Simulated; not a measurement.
# CuK2Sb3, PBE: a self-consistent calculation at fixed positions

Program: an electronic-structure code (development build), plane waves with its own PAW datasets. The cell is a known structure type with other elements put in, at an estimated volume. It was generated, and needn't be a real material.

## Input

Lengths are in Å, energies in eV and positions fractional. Keys for the starting density, mixing and convergence are left out.

```yaml
crystal:
  lattice:
    - [4.366132, 0.0, 0.0]
    - [0.0, 4.366132, 0.0]
    - [0.0, 0.0, 9.636759]
  atoms:
    - { symbol: Cu, position: [0.0, 0.0, 0.0] }
    - { symbol: K, position: [0.0, 0.5, 0.7365] }
    - { symbol: K, position: [0.5, 0.0, 0.2635] }
    - { symbol: Sb, position: [0.5, 0.5, 0.0] }
    - { symbol: Sb, position: [0.0, 0.5, 0.3835] }
    - { symbol: Sb, position: [0.5, 0.0, 0.6165] }
kpoints:
  mp_grid: { grid: [4, 4, 2], shift: [0.0, 0.0, 0.5] }
magnetization:
  spin_polarized: false
scf:
  occupations: { method: fermi_dirac, width: 0.0105 }
  lower_state_search: "off"
hamiltonian:
  pseudopotentials: { kind: paw }
  xc: pbe
basis:
  ecutwfc: 420
```

## Result

- Free energy: -29151.6214 eV per cell, -4858.6036 eV per atom (its zero depends on the PAW datasets)
- Energy extrapolated to zero smearing: -29151.6197 eV per cell
- Valence electrons: 82
- k-points at the start of the run: 6
- Spin: not polarised

Electrons near each atom are the smooth valence density's integral over a sphere (radii in Å: Cu 1.40, K 1.40, Sb 1.40). The spheres may overlap, only waves up to 11 Å⁻¹ are summed, and the values aren't ionic charges.

| Atom | Electrons |
|---|---|
| Cu 1 | 18.07 |
| K 2 | 7.93 |
| K 3 | 7.93 |
| Sb 4 | 12.95 |
| Sb 5 | 12.92 |
| Sb 6 | 12.92 |

Long-wave Fourier components of the smooth valence density, as its integral over the cell times exp(-iG·r), in electrons:

| h k l | d, Å | Re | Im |
|---|---|---|---|
| 0 0 1 | 9.637 | 10.1 | 0.00 |
| 0 0 2 | 4.818 | 17.9 | 0.00 |
| 0 1 0 | 4.366 | 5.15 | 0.00 |
| 1 0 0 | 4.366 | 5.15 | 0.00 |
| 0 1 1 | 3.977 | 5.32 | 2.03 |
| 0 1 -1 | 3.977 | 5.32 | -2.03 |
| 1 0 1 | 3.977 | 5.32 | -2.03 |
| 1 0 -1 | 3.977 | 5.32 | 2.03 |
| 0 1 2 | 3.235 | 5.70 | -16.8 |
| 0 1 -2 | 3.235 | 5.70 | 16.8 |
| 1 0 2 | 3.235 | 5.70 | 16.8 |
| 1 0 -2 | 3.235 | 5.70 | -16.8 |
| 0 0 3 | 3.212 | 37.8 | 0.00 |
| 1 1 0 | 3.087 | -4.63 | 0.00 |

This state isn't known to be the ground state.
